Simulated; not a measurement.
# F3RbCa, a composed functional: a self-consistent calculation at fixed positions

Program: an electronic-structure code (development build), plane waves with its own PAW datasets. The cell is strained, with displaced atoms. It was generated, and needn't be a real material.

## Input

Lengths are in Å, energies in eV and positions fractional. Keys for the starting density, mixing and convergence are left out.

```yaml
crystal:
  lattice:
    - [4.579697, -0.059517, -0.14945]
    - [-0.059517, 4.405163, 0.138877]
    - [-0.14945, 0.138877, 4.593107]
  atoms:
    - { symbol: F, position: [0.954987, 0.459033, 0.540702] }
    - { symbol: F, position: [0.517176, 0.968518, 0.531908] }
    - { symbol: F, position: [0.514007, 0.47681, 0.069006] }
    - { symbol: Rb, position: [0.060709, 0.93463, 0.026937] }
    - { symbol: Ca, position: [0.502529, 0.531601, 0.486464] }
kpoints:
  mp_grid: { grid: [4, 4, 4], shift: [0.5, 0.0, 0.0] }
magnetization:
  spin_polarized: false
scf:
  occupations: { method: fermi_dirac }
  lower_state_search: "off"
hamiltonian:
  pseudopotentials: { kind: paw }
  xc:
    exchange: { pbe: { weight: 1.0, kappa: 0.531, mu: 0.189 } }
    correlation: pbe
basis:
  ecutwfc: 420
```

## Result

- Free energy: -7470.4611 eV per cell, -1494.0922 eV per atom (its zero depends on the PAW datasets)
- Energy extrapolated to zero smearing: -7470.4611 eV per cell
- Valence electrons: 40
- k-points at the start of the run: 32
- Spin: not polarised

Electrons near each atom are the smooth valence density's integral over a sphere (radii in Å: F 0.96, Rb 1.40, Ca 1.40). The spheres may overlap, only waves up to 11 Å⁻¹ are summed, and the values aren't ionic charges.

| Atom | Electrons |
|---|---|
| F 1 | 6.69 |
| F 2 | 6.73 |
| F 3 | 6.72 |
| Rb 4 | 7.44 |
| Ca 5 | 9.09 |

Long-wave Fourier components of the smooth valence density, as the integral over the cell of the density times exp(-iG·r), in electrons:

| h k l | d, Å | Re | Im |
|---|---|---|---|
| 0 0 1 | 4.579 | -8.05 | -1.45 |
| 1 0 0 | 4.571 | -8.34 | 0.92 |
| 0 1 0 | 4.398 | -7.90 | 2.51 |
| 1 0 -1 | 3.344 | 6.05 | -6.09 |
| 0 1 1 | 3.272 | 4.94 | 2.09 |
| 1 -1 0 | 3.207 | 3.41 | -1.88 |
| 1 0 1 | 3.137 | 4.43 | -0.94 |
| 1 1 0 | 3.133 | 5.30 | -4.24 |
| 0 1 -1 | 3.080 | 4.20 | -1.77 |
| 1 -1 -1 | 2.744 | 13.2 | -0.71 |
| 1 1 -1 | 2.587 | 11.3 | 9.59 |
| 1 1 1 | 2.585 | 12.9 | -0.83 |
| 1 -1 1 | 2.524 | 10.2 | -10.5 |
| 0 0 2 | 2.290 | 17.9 | -7.69 |

This state isn't known to be the ground state.
